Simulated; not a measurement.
# PdO2Ag2, a composed functional: a self-consistent calculation at fixed positions

Program: an electronic-structure code (development build), plane waves with its own PAW datasets. The cell is a slab in vacuum. It was generated, and needn't be a real material.

## Input

Lengths are in Å, energies in eV and positions fractional. Keys for the starting density, mixing and convergence are left out.

```yaml
crystal:
  lattice:
    - [4.590417, 0.0, 0.0]
    - [-2.273833, 5.202914, 0.0]
    - [0.0, 0.0, 18.98108247]
  atoms:
    - { symbol: Pd, position: [0.037582, 0.117086, 0.55218571] }
    - { symbol: O, position: [0.14871, 0.312106, 0.44824967] }
    - { symbol: O, position: [0.860099, 0.799702, 0.48715895] }
    - { symbol: Ag, position: [0.690296, 0.30233, 0.44781429] }
    - { symbol: Ag, position: [0.368031, 0.78988, 0.49449278] }
kpoints:
  mp_grid: { grid: [4, 4, 1], shift: [0.5, 0.0, 0.0] }
magnetization:
  spin_polarized: false
scf:
  occupations: { method: fermi_dirac }
  lower_state_search: "off"
hamiltonian:
  pseudopotentials: { kind: paw }
  xc: { exchange: rpbe, correlation: lda }
efield:
  axis: 3
  dipole_correction: true
basis:
  ecutwfc: 420
```

## Result

- Free energy: -23484.9555 eV per cell, -4696.9911 eV per atom (its zero depends on the PAW datasets)
- Energy extrapolated to zero smearing: -23484.8898 eV per cell
- Valence electrons: 68
- k-points at the start of the run: 8
- Spin: not polarised

Electrons near each atom are the smooth valence density's integral over a sphere (radii in Å: Pd 1.40, O 0.95, Ag 1.40). The spheres may overlap, only waves up to 11 Å⁻¹ are summed, and the values aren't ionic charges.

| Atom | Electrons |
|---|---|
| Pd 1 | 17.03 |
| O 2 | 5.46 |
| O 3 | 5.47 |
| Ag 4 | 17.89 |
| Ag 5 | 17.86 |

Long-wave Fourier components of the smooth valence density, as its integral over the cell times exp(-iG·r), in electrons:

| h k l | d, Å | Re | Im |
|---|---|---|---|
| 0 0 1 | 18.981 | -65.0 | -3.41 |
| 0 0 2 | 9.491 | 56.5 | 6.41 |
| 0 0 3 | 6.327 | -44.2 | -8.67 |
| 0 1 0 | 5.203 | 9.83 | -9.73 |
| 0 1 1 | 5.018 | -11.8 | 13.7 |
| 0 1 -1 | 5.018 | -7.17 | 2.37 |
| 0 0 4 | 4.745 | 30.2 | 9.99 |
| 0 1 2 | 4.562 | 12.7 | -13.7 |
| 0 1 -2 | 4.562 | 4.36 | 7.06 |
| 1 0 0 | 4.206 | 4.37 | -0.53 |
| 1 -1 0 | 4.194 | -4.95 | 6.61 |
| 1 0 1 | 4.107 | 0.39 | 6.04 |
| 1 0 -1 | 4.107 | -7.84 | -4.30 |
| 1 -1 1 | 4.095 | 1.40 | 0.29 |

This state isn't known to be the ground state.
